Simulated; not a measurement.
# Rb2GeBr6, r2SCAN: a self-consistent calculation at fixed positions

Program: an electronic-structure code (development build), plane waves with its own PAW datasets. The cell is a known structure type with other elements put in, at an estimated volume. It was generated, and needn't be a real material.

## Input

Lengths are in Å, energies in eV and positions fractional. Keys for the starting density, mixing and convergence are left out.

```yaml
crystal:
  lattice:
    - [3.491713, 6.047821, 0.0]
    - [-3.491713, 6.047821, 0.0]
    - [0.0, 0.0, 5.778102]
  atoms:
    - { symbol: Rb, position: [0.3333, 0.3334, 0.7] }
    - { symbol: Rb, position: [0.6667, 0.6666, 0.3] }
    - { symbol: Ge, position: [0.0, 0.0, 0.0] }
    - { symbol: Br, position: [0.148, 0.704, 0.22] }
    - { symbol: Br, position: [0.148, 0.148, 0.22] }
    - { symbol: Br, position: [0.704, 0.148, 0.22] }
    - { symbol: Br, position: [0.852, 0.296, 0.78] }
    - { symbol: Br, position: [0.296, 0.852, 0.78] }
    - { symbol: Br, position: [0.852, 0.852, 0.78] }
kpoints:
  mp_grid: { grid: [3, 3, 3], shift: [0.0, 0.0, 0.0] }
magnetization:
  spin_polarized: false
scf:
  occupations: { method: fermi_dirac }
  lower_state_search: "off"
hamiltonian:
  pseudopotentials: { kind: paw }
  xc: r2scan
basis:
  ecutwfc: 500
```

## Result

- Free energy: -27622.6366 eV per cell, -3069.1818 eV per atom (its zero depends on the PAW datasets)
- Energy extrapolated to zero smearing: -27622.6366 eV per cell
- Valence electrons: 74
- k-points at the start of the run: 10
- Spin: not polarised

Electrons near each atom are the smooth valence density's integral over a sphere (radii in Å: Rb 1.40, Ge 1.40, Br 1.40). The spheres may overlap, only waves up to 11 Å⁻¹ are summed, and the values aren't ionic charges.

| Atom | Electrons |
|---|---|
| Rb 1 | 7.45 |
| Rb 2 | 7.45 |
| Ge 3 | 14.41 |
| Br 4 | 6.36 |
| Br 5 | 6.36 |
| Br 6 | 6.36 |
| Br 7 | 6.36 |
| Br 8 | 6.36 |
| Br 9 | 6.36 |

Long-wave Fourier components of the smooth valence density, as its integral over the cell times exp(-iG·r), in electrons:

| h k l | d, Å | Re | Im |
|---|---|---|---|
| 0 1 0 | 6.048 | 15.6 | 0.00 |
| 1 0 0 | 6.048 | 15.6 | 0.00 |
| 1 1 0 | 6.048 | 15.6 | 0.00 |
| 0 0 1 | 5.778 | 14.3 | 0.00 |
| 0 1 1 | 4.178 | 18.1 | 0.00 |
| 0 1 -1 | 4.178 | 10.4 | 0.00 |
| 1 0 1 | 4.178 | 18.1 | 0.00 |
| 1 0 -1 | 4.178 | 10.4 | 0.00 |
| 1 1 1 | 4.178 | 10.4 | 0.00 |
| 1 1 -1 | 4.178 | 18.1 | 0.00 |
| 1 -1 0 | 3.492 | 13.6 | 0.00 |
| 1 2 0 | 3.492 | 13.6 | 0.00 |
| 2 1 0 | 3.492 | 13.6 | 0.00 |
| 0 2 0 | 3.024 | -2.88 | 0.00 |

This state isn't known to be the ground state.
